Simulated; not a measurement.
# Sb2I6, PBEsol: a self-consistent calculation at fixed positions

Program: an electronic-structure code (development build), plane waves with its own PAW datasets. The cell is strained, with displaced atoms. It was generated, and needn't be a real material.

## Input

Lengths are in Å, energies in eV and positions fractional. Keys for the starting density, mixing and convergence are left out.

```yaml
crystal:
  lattice:
    - [3.804525, 6.585204, 0.205914]
    - [-3.612722, 6.474466, 0.046052]
    - [0.084958, -4.217734, 6.879633]
  atoms:
    - { symbol: Sb, position: [0.178538, 0.18985, 0.55517] }
    - { symbol: Sb, position: [0.827924, 0.812599, 0.451456] }
    - { symbol: I, position: [0.427129, 0.080649, 0.245568] }
    - { symbol: I, position: [0.747042, 0.420416, 0.245545] }
    - { symbol: I, position: [0.078225, 0.742321, 0.242365] }
    - { symbol: I, position: [0.582521, 0.914072, 0.753142] }
    - { symbol: I, position: [0.258041, 0.577769, 0.759901] }
    - { symbol: I, position: [0.927531, 0.249826, 0.760835] }
kpoints:
  mp_grid: { grid: [3, 3, 3], shift: [0.0, 0.5, 0.0] }
magnetization:
  spin_polarized: false
scf:
  occupations: { method: fermi_dirac }
  lower_state_search: "off"
hamiltonian:
  pseudopotentials: { kind: paw }
  xc: pbesol
basis:
  ecutwfc: 420
```

## Result

- Free energy: -57412.2905 eV per cell, -7176.5363 eV per atom (its zero depends on the PAW datasets)
- Energy extrapolated to zero smearing: -57412.2905 eV per cell
- Valence electrons: 132
- k-points at the start of the run: 14
- Spin: not polarised

Electrons near each atom are the smooth valence density's integral over a sphere (radii in Å: Sb 1.40, I 1.40). The spheres may overlap, only waves up to 11 Å⁻¹ are summed, and the values aren't ionic charges.

| Atom | Electrons |
|---|---|
| Sb 1 | 12.87 |
| Sb 2 | 12.88 |
| I 3 | 15.04 |
| I 4 | 15.04 |
| I 5 | 15.07 |
| I 6 | 15.04 |
| I 7 | 15.04 |
| I 8 | 15.06 |

Long-wave Fourier components of the smooth valence density, as its integral over the cell times exp(-iG·r), in electrons:

| h k l | d, Å | Re | Im |
|---|---|---|---|
| 0 0 1 | 6.955 | -21.1 | 0.46 |
| 1 0 0 | 6.328 | 10.7 | 0.11 |
| 1 1 -1 | 6.161 | 8.25 | -0.28 |
| 0 1 0 | 6.059 | 8.43 | 0.19 |
| 1 1 0 | 5.628 | -17.9 | 0.78 |
| 0 1 -1 | 5.478 | -17.2 | -0.74 |
| 1 0 -1 | 5.397 | -18.6 | -0.58 |
| 1 0 1 | 4.190 | -0.44 | -0.10 |
| 1 1 -2 | 4.001 | -0.40 | -1.16 |
| 0 1 1 | 4.000 | -1.11 | 0.30 |
| 2 1 -1 | 3.798 | -14.6 | 0.04 |
| 1 2 -1 | 3.705 | -16.8 | -0.91 |
| 1 -1 0 | 3.705 | -14.0 | 1.03 |
| 1 1 1 | 3.577 | 19.2 | -0.38 |

This state isn't known to be the ground state.
